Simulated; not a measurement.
# Ag2Ge2Ca, PBE with spin-orbit coupling: a self-consistent calculation at fixed positions

Program: an electronic-structure code (development build), plane waves with its own PAW datasets. The cell matches entry 7209366 of the Crystallography Open Database, at 1.044 times its volume per atom.

## Input

Lengths are in Å, energies in eV and positions fractional. Keys for the starting density, mixing and convergence are left out.

```yaml
crystal:
  lattice:
    - [0.0, 4.392251, 0.0]
    - [4.392251, 0.0, 0.0]
    - [2.196126, 2.196126, -5.543569]
  atoms:
    - { symbol: Ag, position: [0.75, 0.25, 0.5] }
    - { symbol: Ag, position: [0.25, 0.75, 0.5] }
    - { symbol: Ge, position: [0.389, 0.389, 0.222] }
    - { symbol: Ge, position: [0.611, 0.611, 0.778] }
    - { symbol: Ca, position: [0.0, 0.0, 0.0] }
kpoints:
  mp_grid: { grid: [5, 5, 3], shift: [0.5, 0.5, 0.0] }
magnetization:
  noncollinear: true
  spin_orbit: true
scf:
  occupations: { method: fermi_dirac, width: 0.0659 }
hamiltonian:
  pseudopotentials: { kind: paw_fr }
  xc: pbe
basis:
  ecutwfc: 420
```

## Result

- Free energy: -25594.4177 eV per cell, -5118.8835 eV per atom (its zero depends on the PAW datasets)
- Energy extrapolated to zero smearing: -25594.4047 eV per cell
- Valence electrons: 76
- k-points at the start of the run: 24
- Spin: spinor wavefunctions, with every site's spin moment under 0.01 μB

Electrons near each atom are the smooth valence density's integral over a sphere (radii in Å: Ag 1.40, Ge 1.40, Ca 1.40). The spheres may overlap, only waves up to 11 Å⁻¹ are summed, and the values aren't ionic charges.

| Atom | Electrons |
|---|---|
| Ag 1 | 18.09 |
| Ag 2 | 18.09 |
| Ge 3 | 12.98 |
| Ge 4 | 12.98 |
| Ca 5 | 8.33 |

Long-wave Fourier components of the smooth valence density, as its integral over the cell times exp(-iG·r), in electrons:

| h k l | d, Å | Re | Im |
|---|---|---|---|
| 0 0 1 | 5.544 | -21.0 | 0.00 |
| 0 1 0 | 4.083 | -10.3 | 0.00 |
| 0 1 1 | 4.083 | -10.3 | 0.00 |
| 1 0 0 | 4.083 | -10.3 | 0.00 |
| 1 0 1 | 4.083 | -10.3 | 0.00 |
| 1 -1 0 | 3.106 | -0.49 | 0.00 |
| 1 1 1 | 3.106 | -0.51 | 0.00 |
| 0 1 2 | 2.828 | 14.6 | 0.00 |
| 0 1 -1 | 2.828 | 14.6 | 0.00 |
| 1 0 2 | 2.828 | 14.6 | 0.00 |
| 1 0 -1 | 2.828 | 14.6 | 0.00 |
| 0 0 2 | 2.772 | 11.6 | 0.00 |
| 1 1 0 | 2.709 | 31.5 | 0.00 |
| 1 1 2 | 2.709 | 31.5 | 0.00 |

This state isn't known to be the ground state.
